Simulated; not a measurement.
# CuBr2, B3LYP5: a self-consistent calculation at fixed positions

Program: an electronic-structure code (development build), plane waves with its own PAW datasets. The cell is a known structure type with other elements put in, at an estimated volume. It was generated, and needn't be a real material.

## Input

Lengths are in Å, energies in eV and positions fractional. Keys for the starting density, mixing and convergence are left out.

```yaml
crystal:
  lattice:
    - [3.82152968, 0.0, 0.0]
    - [-1.91076484, 3.30954462, 0.0]
    - [0.0, 0.0, 6.19247927]
  atoms:
    - { symbol: Cu, position: [0.0, 0.0, 0.0], spin: 1.0 }
    - { symbol: Br, position: [0.33333, 0.66667, 0.25], spin: 0.0 }
    - { symbol: Br, position: [0.66667, 0.33333, 0.75], spin: 0.0 }
kpoints:
  mp_grid: { grid: [3, 3, 2], shift: [0, 0, 0] }
magnetization:
  spin_polarized: true
scf:
  occupations: { method: fermi_dirac }
hamiltonian:
  pseudopotentials: { kind: paw }
  xc: b3lyp5
basis:
  ecutwfc: 420
```

## Result

The hybrid ran on the mesh above. Its free energy and density were then corrected to a 5×5×3 mesh, by adding the change that a BLYP run showed between the two meshes.

- Free energy: -12210.1466 eV per cell, -4070.0489 eV per atom (its zero depends on the PAW datasets)
- Valence electrons: 33
- Spin: collinear
- Total spin moment of the cell: about 1.0 μB

Electrons near each atom are the smooth valence density's integral over a sphere (radii in Å: Cu 1.40, Br 1.40). The spheres may overlap, only waves up to 11 Å⁻¹ are summed, and the values aren't ionic charges. The spin moments are the program's own, from other spheres that don't overlap.

| Atom | Electrons | Spin moment, μB |
|---|---|---|
| Cu 1 | 18.03 | 0.54 |
| Br 2 | 6.03 | 0.20 |
| Br 3 | 6.03 | 0.20 |

Long-wave Fourier components of the smooth valence density, as the integral over the cell of the density times exp(-iG·r), in electrons:

| h k l | d, Å | Re | Im |
|---|---|---|---|
| 0 0 1 | 6.192 | 17.5 | 0.00 |
| 0 1 0 | 3.309 | 11.7 | 0.00 |
| 1 0 0 | 3.309 | 11.7 | 0.00 |
| 1 -1 0 | 3.309 | 11.7 | 0.00 |
| 0 0 2 | 3.096 | 8.62 | 0.00 |
| 0 1 1 | 2.919 | 18.9 | 0.00 |
| 0 1 -1 | 2.919 | 9.57 | 0.00 |
| 1 0 1 | 2.919 | 9.57 | 0.00 |
| 1 0 -1 | 2.919 | 18.9 | 0.00 |
| 1 -1 1 | 2.919 | 19.0 | 0.00 |
| 1 -1 -1 | 2.919 | 9.59 | 0.00 |
| 0 1 2 | 2.261 | 13.8 | 0.00 |
| 0 1 -2 | 2.261 | 13.8 | 0.00 |
| 1 0 2 | 2.261 | 13.8 | 0.00 |

This state isn't known to be the ground state. The atoms' spin moments are those before the correction to the finer mesh.
